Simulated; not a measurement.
# Bi4Cu4S8, PBE: a self-consistent calculation at fixed positions

Program: an electronic-structure code (development build), plane waves with its own PAW datasets. The cell is a slab in vacuum. It was generated, and needn't be a real material.

## Input

Lengths are in Å, energies in eV and positions fractional. Keys for the starting density, mixing and convergence are left out.

```yaml
crystal:
  lattice:
    - [5.964431, 0.0, 0.0]
    - [-0.146888, 14.902921, 0.0]
    - [0.0, 0.0, 16.088293]
  atoms:
    - { symbol: Bi, position: [0.240299, 0.04243, 0.075669] }
    - { symbol: Bi, position: [0.284235, 0.543103, 0.073456] }
    - { symbol: Bi, position: [0.735338, 0.388952, 0.162724] }
    - { symbol: Bi, position: [0.791723, 0.891553, 0.164452] }
    - { symbol: Cu, position: [0.256051, 0.819617, 0.018552] }
    - { symbol: Cu, position: [0.24529, 0.319929, 0.017735] }
    - { symbol: Cu, position: [0.76618, 0.611841, 0.221344] }
    - { symbol: Cu, position: [0.765621, 0.11292, 0.220649] }
    - { symbol: S, position: [0.874638, 0.820336, 0.016719] }
    - { symbol: S, position: [0.625536, 0.320607, 0.01813] }
    - { symbol: S, position: [0.401026, 0.61205, 0.220571] }
    - { symbol: S, position: [0.148857, 0.110876, 0.22298] }
    - { symbol: S, position: [0.637891, 0.076253, 0.082798] }
    - { symbol: S, position: [0.891038, 0.571784, 0.082201] }
    - { symbol: S, position: [0.133568, 0.356934, 0.155703] }
    - { symbol: S, position: [0.388466, 0.857351, 0.156282] }
kpoints:
  mp_grid: { grid: [3, 2, 1], shift: [0.0, 0.5, 0.0] }
magnetization:
  spin_polarized: false
scf:
  occupations: { method: fermi_dirac }
  lower_state_search: "off"
hamiltonian:
  pseudopotentials: { kind: paw }
  xc: pbe
basis:
  ecutwfc: 420
```

## Result

- Free energy: -83298.7602 eV per cell, -5206.1725 eV per atom (its zero depends on the PAW datasets)
- Energy extrapolated to zero smearing: -83298.6860 eV per cell
- Valence electrons: 184
- k-points at the start of the run: 3
- Spin: not polarised

Electrons near each atom are the smooth valence density's integral over a sphere (radii in Å: Bi 1.40, Cu 1.40, S 1.32). The spheres may overlap, only waves up to 11 Å⁻¹ are summed, and the values aren't ionic charges.

| Atom | Electrons |
|---|---|
| Bi 1 | 12.71 |
| Bi 2 | 12.72 |
| Bi 3 | 12.71 |
| Bi 4 | 12.69 |
| Cu 5 | 18.23 |
| Cu 6 | 18.25 |
| Cu 7 | 18.31 |
| Cu 8 | 18.22 |
| S 9 | 5.15 |
| S 10 | 5.17 |
| S 11 | 5.20 |
| S 12 | 5.15 |
| S 13 | 5.27 |
| S 14 | 5.29 |
| S 15 | 5.27 |
| S 16 | 5.25 |

Long-wave Fourier components of the smooth valence density, as its integral over the cell times exp(-iG·r), in electrons:

| h k l | d, Å | Re | Im |
|---|---|---|---|
| 0 0 1 | 16.088 | 116 | -108 |
| 0 1 0 | 14.903 | 0.01 | -0.32 |
| 0 1 1 | 10.933 | -0.45 | -0.55 |
| 0 1 -1 | 10.933 | 0.00 | 0.09 |
| 0 0 2 | 8.044 | 6.64 | -91.9 |
| 0 2 0 | 7.452 | 9.29 | 4.06 |
| 0 1 2 | 7.079 | -0.94 | -0.19 |
| 0 1 -2 | 7.079 | -0.29 | 0.22 |
| 0 2 1 | 6.761 | -22.6 | 7.57 |
| 0 2 -1 | 6.761 | 19.2 | 46.0 |
| 1 0 0 | 5.964 | 2.56 | -0.15 |
| 1 0 1 | 5.592 | 30.9 | -32.1 |
| 1 0 -1 | 5.592 | -31.0 | -25.9 |
| 1 -1 0 | 5.556 | 3.89 | -0.70 |

This state isn't known to be the ground state.
